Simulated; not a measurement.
# ErSb, a composed functional: a self-consistent calculation at fixed positions

Program: an electronic-structure code (development build), plane waves with its own PAW datasets. The cell is a crystal's, with a point defect. It was generated, and needn't be a real material.

## Input

Lengths are in Å, energies in eV and positions fractional. Keys for the starting density, mixing and convergence are left out.

```yaml
crystal:
  lattice:
    - [-0.075091, 3.219156, 3.195624]
    - [3.148645, 0.015304, 3.105228]
    - [3.141141, 3.121257, 0.022808]
  atoms:
    - { symbol: Er, position: [0.50848, 0.480867, 0.462142] }
    - { symbol: Sb, position: [0.065911, 0.956041, 0.038814] }
kpoints:
  mp_grid: { grid: [5, 5, 5], shift: [0.0, 0.0, 0.0] }
magnetization:
  spin_polarized: false
scf:
  occupations: { method: tetrahedron }
  lower_state_search: "off"
hamiltonian:
  pseudopotentials: { kind: paw }
  xc:
    exchange: { pbe: { weight: 1.0, kappa: 1.142, mu: 0.2094 } }
    correlation: pbesol
basis:
  ecutwfc: 420
```

## Result

- Free energy: -18584.0294 eV per cell, -9292.0147 eV per atom (its zero depends on the PAW datasets)
- Valence electrons: 37
- k-points at the start of the run: 63
- Spin: not polarised

Electrons near each atom are the smooth valence density's integral over a sphere (radii in Å: Er 1.40, Sb 1.40). The spheres may overlap, only waves up to 11 Å⁻¹ are summed, and the values aren't ionic charges.

| Atom | Electrons |
|---|---|
| Er 1 | 19.99 |
| Sb 2 | 13.27 |

Long-wave Fourier components of the smooth valence density, as its integral over the cell times exp(-iG·r), in electrons:

| h k l | d, Å | Re | Im |
|---|---|---|---|
| 1 0 0 | 3.752 | -6.78 | -3.39 |
| 1 1 1 | 3.636 | -5.87 | -8.76 |
| 0 1 0 | 3.611 | -6.15 | 0.88 |
| 0 0 1 | 3.600 | -5.71 | -6.30 |
| 0 1 1 | 3.181 | 23.5 | 5.57 |
| 1 0 1 | 3.160 | 22.0 | -2.94 |
| 1 1 0 | 3.137 | 24.1 | -0.28 |
| 1 -1 0 | 2.271 | 16.7 | -6.30 |
| 2 1 1 | 2.267 | 16.0 | -1.87 |
| 1 0 -1 | 2.257 | 17.8 | -4.49 |
| 1 1 2 | 2.214 | 15.1 | 2.10 |
| 1 2 1 | 2.211 | 17.0 | 4.04 |
| 0 1 -1 | 2.188 | 16.9 | 1.87 |
| 1 -1 -1 | 1.946 | -4.16 | 1.53 |

This state isn't known to be the ground state.
